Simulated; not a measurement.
# Ge5AsTa3, PBE: a self-consistent calculation at fixed positions

Program: an electronic-structure code (development build), plane waves with its own PAW datasets. The cell is a crystal's, with a point defect. It was generated, and needn't be a real material.

## Input

Lengths are in Å, energies in eV and positions fractional. Keys for the starting density, mixing and convergence are left out.

```yaml
crystal:
  lattice:
    - [2.507707, 4.355472, -0.025234]
    - [-2.532287, 4.369663, -0.03009]
    - [0.006619, -0.043533, 6.88673]
  atoms:
    - { symbol: Ge, position: [0.179698, 0.153401, 0.505072] }
    - { symbol: Ge, position: [0.840628, 0.312461, 0.844548] }
    - { symbol: As, position: [0.685384, 0.157383, 0.161122] }
    - { symbol: Ge, position: [0.861286, 0.824068, 0.504153] }
    - { symbol: Ge, position: [0.153707, 0.666399, 0.824395] }
    - { symbol: Ge, position: [0.315494, 0.835526, 0.147318] }
    - { symbol: Ta, position: [0.491966, 0.49673, 0.512606] }
    - { symbol: Ta, position: [0.51921, 0.979668, 0.841078] }
    - { symbol: Ta, position: [0.992996, 0.488192, 0.17745] }
kpoints:
  mp_grid: { grid: [4, 4, 3], shift: [0.5, 0.5, 0.0] }
magnetization:
  spin_polarized: false
scf:
  occupations: { method: cold, width: 0.0186 }
  lower_state_search: "off"
hamiltonian:
  pseudopotentials: { kind: paw }
  xc: pbe
basis:
  ecutwfc: 420
```

## Result

- Free energy: -56129.0648 eV per cell, -6236.5628 eV per atom (its zero depends on the PAW datasets)
- Energy extrapolated to zero smearing: -56129.0649 eV per cell
- Valence electrons: 124
- k-points at the start of the run: 24
- Spin: not polarised

Electrons near each atom are the smooth valence density's integral over a sphere (radii in Å: Ge 1.40, As 1.40, Ta 1.40). The spheres may overlap, only waves up to 11 Å⁻¹ are summed, and the values aren't ionic charges.

| Atom | Electrons |
|---|---|
| Ge 1 | 13.05 |
| Ge 2 | 13.15 |
| As 3 | 14.23 |
| Ge 4 | 13.13 |
| Ge 5 | 13.20 |
| Ge 6 | 13.12 |
| Ta 7 | 11.12 |
| Ta 8 | 11.20 |
| Ta 9 | 11.14 |

Long-wave Fourier components of the smooth valence density, as its integral over the cell times exp(-iG·r), in electrons:

| h k l | d, Å | Re | Im |
|---|---|---|---|
| 0 0 1 | 6.886 | 2.10 | 1.24 |
| 0 1 0 | 4.375 | 4.87 | 0.20 |
| 1 1 0 | 4.362 | 5.41 | 1.86 |
| 1 0 0 | 4.354 | 6.49 | 0.31 |
| 1 1 -1 | 3.706 | 7.35 | -2.11 |
| 0 1 -1 | 3.706 | 1.90 | 3.04 |
| 1 0 -1 | 3.688 | -4.15 | 0.14 |
| 0 1 1 | 3.679 | -2.27 | -5.34 |
| 1 0 1 | 3.672 | -2.27 | 6.38 |
| 1 1 1 | 3.664 | 5.02 | -2.70 |
| 0 0 2 | 3.443 | 2.72 | -3.26 |
| 1 1 -2 | 2.720 | -4.31 | 0.81 |
| 0 1 -2 | 2.716 | 4.35 | 6.15 |
| 1 0 -2 | 2.707 | 2.69 | -8.11 |

This state isn't known to be the ground state.
